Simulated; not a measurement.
# Fe2V2O8, r2SCAN: a self-consistent calculation at fixed positions

Program: an electronic-structure code (development build), plane waves with its own PAW datasets. The cell is a known structure type with other elements put in, at an estimated volume. It was generated, and needn't be a real material.

## Input

Lengths are in Å, energies in eV and positions fractional. Keys for the starting density, mixing and convergence are left out.

```yaml
crystal:
  lattice:
    - [4.79487985, 0.0, 0.0]
    - [0.0, 5.6232159, 0.0]
    - [-0.2444373, 0.0, 5.0666654]
  atoms:
    - { symbol: Fe, position: [0.0, 0.16966, 0.25] }
    - { symbol: Fe, position: [0.0, 0.83034, 0.75] }
    - { symbol: V, position: [0.5, 0.6811, 0.25] }
    - { symbol: V, position: [0.5, 0.3189, 0.75] }
    - { symbol: O, position: [0.2078, 0.1056, 0.9375] }
    - { symbol: O, position: [0.7922, 0.1056, 0.5625] }
    - { symbol: O, position: [0.7922, 0.8944, 0.0625] }
    - { symbol: O, position: [0.2078, 0.8944, 0.4375] }
    - { symbol: O, position: [0.2595, 0.3712, 0.3881] }
    - { symbol: O, position: [0.7405, 0.3712, 0.1119] }
    - { symbol: O, position: [0.7405, 0.6288, 0.6119] }
    - { symbol: O, position: [0.2595, 0.6288, 0.8881] }
kpoints:
  mp_grid: { grid: [4, 3, 4], shift: [0.0, 0.0, 0.5] }
magnetization:
  spin_polarized: false
scf:
  occupations: { method: fermi_dirac }
  lower_state_search: "off"
hamiltonian:
  pseudopotentials: { kind: paw }
  xc: r2scan
basis:
  ecutwfc: 500
```

## Result

- Free energy: -19350.2799 eV per cell, -1612.5233 eV per atom (its zero depends on the PAW datasets)
- Energy extrapolated to zero smearing: -19350.0895 eV per cell
- Valence electrons: 106
- k-points at the start of the run: 16
- Spin: not polarised

Electrons near each atom are the smooth valence density's integral over a sphere (radii in Å: Fe 1.40, V 1.40, O 0.95). The spheres may overlap, only waves up to 11 Å⁻¹ are summed, and the values aren't ionic charges.

| Atom | Electrons |
|---|---|
| Fe 1 | 16.76 |
| Fe 2 | 16.76 |
| V 3 | 11.82 |
| V 4 | 11.82 |
| O 5 | 5.58 |
| O 6 | 5.58 |
| O 7 | 5.58 |
| O 8 | 5.58 |
| O 9 | 5.61 |
| O 10 | 5.61 |
| O 11 | 5.61 |
| O 12 | 5.61 |

Long-wave Fourier components of the smooth valence density, as the integral over the cell of the density times exp(-iG·r), in electrons:

| h k l | d, Å | Re | Im |
|---|---|---|---|
| 0 1 0 | 5.623 | 6.64 | 0.00 |
| 1 0 0 | 4.789 | 10.9 | 0.00 |
| 0 1 1 | 3.764 | -9.65 | 0.00 |
| 0 1 -1 | 3.764 | 9.65 | 0.00 |
| 1 1 0 | 3.646 | 24.3 | 0.00 |
| 1 -1 0 | 3.646 | 24.3 | 0.00 |
| 1 1 -1 | 3.012 | 32.7 | 0.00 |
| 1 -1 -1 | 3.012 | -32.7 | 0.00 |
| 1 1 1 | 2.909 | -32.0 | 0.00 |
| 1 -1 1 | 2.909 | 32.0 | 0.00 |
| 0 2 0 | 2.812 | -18.3 | 0.00 |
| 0 0 2 | 2.533 | -20.9 | 0.00 |
| 0 2 1 | 2.458 | -12.0 | 0.00 |
| 0 2 -1 | 2.458 | 12.0 | 0.00 |

This state isn't known to be the ground state. Spin polarisation was switched off, and a magnetic state may lie much lower.
